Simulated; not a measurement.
# MgC15, PBE: a self-consistent calculation at fixed positions

Program: an electronic-structure code (development build), plane waves with its own PAW datasets. The cell is a crystal's, with a point defect. It was generated, and needn't be a real material.

## Input

Lengths are in Å, energies in eV and positions fractional. Keys for the starting density, mixing and convergence are left out.

```yaml
crystal:
  lattice:
    - [0.0, 3.59929338, 3.59929338]
    - [3.59929338, 0.0, 3.59929338]
    - [3.59929338, 3.59929338, 0.0]
  atoms:
    - { symbol: Mg, position: [0.0, 0.0, 0.0] }
    - { symbol: C, position: [0.0, 0.0, 0.5] }
    - { symbol: C, position: [0.0, 0.5, 0.0] }
    - { symbol: C, position: [0.0, 0.5, 0.5] }
    - { symbol: C, position: [0.5, 0.0, 0.0] }
    - { symbol: C, position: [0.5, 0.0, 0.5] }
    - { symbol: C, position: [0.5, 0.5, 0.0] }
    - { symbol: C, position: [0.5, 0.5, 0.5] }
    - { symbol: C, position: [0.125, 0.125, 0.125] }
    - { symbol: C, position: [0.125, 0.125, 0.625] }
    - { symbol: C, position: [0.125, 0.625, 0.125] }
    - { symbol: C, position: [0.125, 0.625, 0.625] }
    - { symbol: C, position: [0.625, 0.125, 0.125] }
    - { symbol: C, position: [0.625, 0.125, 0.625] }
    - { symbol: C, position: [0.625, 0.625, 0.125] }
    - { symbol: C, position: [0.625, 0.625, 0.625] }
kpoints:
  mp_grid: { grid: [4, 4, 4], shift: [0.0, 0.0, 0.0] }
magnetization:
  spin_polarized: true
  initial_magnetization: 2.0
scf:
  occupations: { method: fermi_dirac, width: 0.0121 }
hamiltonian:
  pseudopotentials: { kind: paw }
  xc: pbe
basis:
  ecutwfc: 420
```

## Result

- Free energy: -5666.4826 eV per cell, -354.1552 eV per atom (its zero depends on the PAW datasets)
- Energy extrapolated to zero smearing: -5666.4819 eV per cell
- Valence electrons: 70
- k-points at the start of the run: 8
- Spin: collinear
- Total spin moment of the cell: about -0.3 μB

Electrons near each atom are the smooth valence density's integral over a sphere (radii in Å: Mg 1.40, C 1.06). The spheres may overlap, only waves up to 11 Å⁻¹ are summed, and the values aren't ionic charges. The spin moments are the program's own, from other spheres that don't overlap.

| Atom | Electrons | Spin moment, μB |
|---|---|---|
| Mg 1 | 13.66 | -0.01 |
| C 2 | 4.60 | 0.00 |
| C 3 | 4.60 | 0.00 |
| C 4 | 4.60 | 0.00 |
| C 5 | 4.60 | 0.00 |
| C 6 | 4.60 | 0.00 |
| C 7 | 4.60 | 0.00 |
| C 8 | 4.63 | 0.00 |
| C 9 | 4.71 | -0.04 |
| C 10 | 4.71 | -0.04 |
| C 11 | 4.71 | -0.04 |
| C 12 | 4.62 | 0.00 |
| C 13 | 4.71 | -0.04 |
| C 14 | 4.62 | 0.00 |
| C 15 | 4.62 | 0.00 |
| C 16 | 4.62 | 0.00 |

Long-wave Fourier components of the smooth valence density, as its integral over the cell times exp(-iG·r), in electrons:

| h k l | d, Å | Re | Im |
|---|---|---|---|
| 0 0 1 | 4.156 | 5.43 | -0.08 |
| 0 1 0 | 4.156 | 5.43 | -0.08 |
| 1 0 0 | 4.156 | 5.43 | -0.08 |
| 1 1 1 | 4.156 | 5.43 | 0.08 |
| 0 1 1 | 3.599 | 5.21 | 0.00 |
| 1 0 1 | 3.599 | 5.21 | 0.00 |
| 1 1 0 | 3.599 | 5.21 | 0.00 |
| 0 1 -1 | 2.545 | 4.85 | 0.00 |
| 1 0 -1 | 2.545 | 4.85 | 0.00 |
| 1 1 2 | 2.545 | 4.85 | 0.00 |
| 1 2 1 | 2.545 | 4.85 | 0.00 |
| 1 -1 0 | 2.545 | 4.85 | 0.00 |
| 2 1 1 | 2.545 | 4.85 | 0.00 |
| 0 1 2 | 2.171 | 4.52 | -0.06 |

This state isn't known to be the ground state.
